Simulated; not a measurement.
# O8Sb2Ti2, r2SCAN +U: a self-consistent calculation at fixed positions

Program: an electronic-structure code (development build), plane waves with its own PAW datasets. The cell is a known structure type with other elements put in, then strained and with its atoms displaced. It was generated, and needn't be a real material.

## Input

Lengths are in Å, energies in eV and positions fractional. Keys for the starting density, mixing and convergence are left out.

```yaml
crystal:
  lattice:
    - [2.703998, 3.979154, -0.008262]
    - [2.776958, -4.02802, 0.049967]
    - [-0.049961, 0.046719, -6.697498]
  atoms:
    - { symbol: O, position: [0.704759, 0.777305, 0.747742] }
    - { symbol: O, position: [0.297725, 0.224257, 0.250616] }
    - { symbol: O, position: [0.777816, 0.709388, 0.249088] }
    - { symbol: O, position: [0.219479, 0.301324, 0.75114] }
    - { symbol: Sb, position: [0.359637, 0.656478, 0.753335] }
    - { symbol: Sb, position: [0.655884, 0.352004, 0.255866] }
    - { symbol: Ti, position: [0.003644, 0.00363, 0.999932] }
    - { symbol: Ti, position: [0.997159, 0.995977, 0.501818] }
    - { symbol: O, position: [0.248618, 0.758732, 0.948996] }
    - { symbol: O, position: [0.748941, 0.238189, 0.448379] }
    - { symbol: O, position: [0.754011, 0.245963, 0.051267] }
    - { symbol: O, position: [0.253852, 0.75875, 0.544692] }
kpoints:
  mp_grid: { grid: [4, 4, 3], shift: [0.5, 0.0, 0.5] }
magnetization:
  spin_polarized: false
scf:
  occupations: { method: fermi_dirac, width: 0.0669 }
  lower_state_search: "off"
hamiltonian:
  pseudopotentials: { kind: paw }
  xc: r2scan
  hubbard:
    projectors: all-electron-ortho-atomic
    sites: [{ species: Ti, l: d, u_eff: 5.61 }]
basis:
  ecutwfc: 500
```

## Result

- Free energy: -22531.4815 eV per cell, -1877.6235 eV per atom (its zero depends on the PAW datasets)
- Energy extrapolated to zero smearing: -22531.4504 eV per cell
- Valence electrons: 102
- k-points at the start of the run: 24
- Spin: not polarised

Electrons near each atom are the smooth valence density's integral over a sphere (radii in Å: O 0.95, Sb 1.40, Ti 1.40). The spheres may overlap, only waves up to 11 Å⁻¹ are summed, and the values aren't ionic charges.

| Atom | Electrons |
|---|---|
| O 1 | 6.21 |
| O 2 | 6.11 |
| O 3 | 6.07 |
| O 4 | 6.08 |
| Sb 5 | 18.00 |
| Sb 6 | 17.94 |
| Ti 7 | 10.87 |
| Ti 8 | 10.85 |
| O 9 | 6.21 |
| O 10 | 6.22 |
| O 11 | 6.15 |
| O 12 | 6.07 |

Eigenvalues of the Hubbard occupation matrices (for one spin):

- Ti 7 3d: 0.07 0.07 0.13 0.21 0.55
- Ti 8 3d: 0.07 0.07 0.14 0.21 0.53

Long-wave Fourier components of the smooth valence density, as its integral over the cell times exp(-iG·r), in electrons:

| h k l | d, Å | Re | Im |
|---|---|---|---|
| 0 0 1 | 6.696 | -0.29 | -0.14 |
| 0 1 0 | 4.560 | 5.04 | 0.45 |
| 1 0 0 | 4.485 | 3.58 | 0.62 |
| 1 -1 0 | 4.003 | 8.04 | 0.58 |
| 0 1 -1 | 3.805 | 23.1 | -0.31 |
| 0 1 1 | 3.734 | -23.2 | 0.19 |
| 1 0 -1 | 3.734 | -22.3 | -0.24 |
| 1 0 1 | 3.719 | 23.1 | -1.36 |
| 1 -1 1 | 3.457 | -26.6 | 0.86 |
| 1 -1 -1 | 3.415 | 26.6 | -0.20 |
| 0 0 2 | 3.348 | -7.19 | 1.17 |
| 1 1 0 | 2.740 | 29.4 | -1.11 |
| 0 1 -2 | 2.725 | 24.1 | 0.44 |
| 1 0 -2 | 2.688 | 23.3 | -0.07 |

This state isn't known to be the ground state.
